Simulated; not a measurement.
# B2N3Ce3Ni2, PBE: a self-consistent calculation at fixed positions

Program: an electronic-structure code (development build), plane waves with its own PAW datasets. The cell is strained, with displaced atoms. It was generated, and needn't be a real material.

## Input

Lengths are in Å, energies in eV and positions fractional. Keys for the starting density, mixing and convergence are left out.

```yaml
crystal:
  lattice:
    - [0.011406, 3.652986, -0.005431]
    - [3.647827, 0.011406, -0.002214]
    - [1.835886, 1.847573, -10.365931]
  atoms:
    - { symbol: B, position: [0.192914, 0.194158, 0.602253] }
    - { symbol: B, position: [0.810986, 0.791155, 0.3916] }
    - { symbol: "N", position: [0.105208, 0.104371, 0.771579] }
    - { symbol: "N", position: [0.880177, 0.880242, 0.229895] }
    - { symbol: Ce, position: [0.371862, 0.365128, 0.251189] }
    - { symbol: Ce, position: [0.624565, 0.635007, 0.744921] }
    - { symbol: "N", position: [0.509966, 0.49852, 0.997382] }
    - { symbol: Ce, position: [0.992162, 0.997097, 0.998665] }
    - { symbol: Ni, position: [0.254008, 0.754938, 0.496208] }
    - { symbol: Ni, position: [0.747059, 0.250682, 0.497137] }
kpoints:
  mp_grid: { grid: [5, 5, 2], shift: [0.0, 0.5, 0.5] }
magnetization:
  spin_polarized: false
scf:
  occupations: { method: fermi_dirac }
  lower_state_search: "off"
hamiltonian:
  pseudopotentials: { kind: paw }
  xc: pbe
basis:
  ecutwfc: 420
```

## Result

- Free energy: -32880.3960 eV per cell, -3288.0396 eV per atom (its zero depends on the PAW datasets)
- Energy extrapolated to zero smearing: -32880.1642 eV per cell
- Valence electrons: 93
- k-points at the start of the run: 25
- Spin: not polarised

Electrons near each atom are the smooth valence density's integral over a sphere (radii in Å: B 1.15, N 1.02, Ce 1.40, Ni 1.38). The spheres may overlap, only waves up to 11 Å⁻¹ are summed, and the values aren't ionic charges.

| Atom | Electrons |
|---|---|
| B 1 | 2.88 |
| B 2 | 2.99 |
| N 3 | 4.85 |
| N 4 | 4.88 |
| Ce 5 | 9.38 |
| Ce 6 | 9.38 |
| N 7 | 4.71 |
| Ce 8 | 9.47 |
| Ni 9 | 18.08 |
| Ni 10 | 18.09 |

Long-wave Fourier components of the smooth valence density, as its integral over the cell times exp(-iG·r), in electrons:

| h k l | d, Å | Re | Im |
|---|---|---|---|
| 0 0 1 | 10.362 | -22.8 | -0.66 |
| 0 0 2 | 5.181 | 21.2 | 1.36 |
| 1 0 1 | 3.599 | 0.99 | 0.59 |
| 1 0 0 | 3.596 | 0.17 | 0.71 |
| 0 1 1 | 3.593 | -0.12 | 0.29 |
| 0 1 0 | 3.592 | 1.48 | 0.41 |
| 0 0 3 | 3.454 | -20.4 | -1.34 |
| 1 0 2 | 3.233 | 2.04 | 0.50 |
| 0 1 2 | 3.227 | 2.18 | -0.18 |
| 1 0 -1 | 3.225 | 3.19 | 0.36 |
| 0 1 -1 | 3.224 | 2.52 | -0.28 |
| 1 0 3 | 2.744 | 2.73 | 0.52 |
| 0 1 3 | 2.740 | 2.56 | 0.22 |
| 0 1 -2 | 2.737 | 2.49 | -0.38 |

This state isn't known to be the ground state.
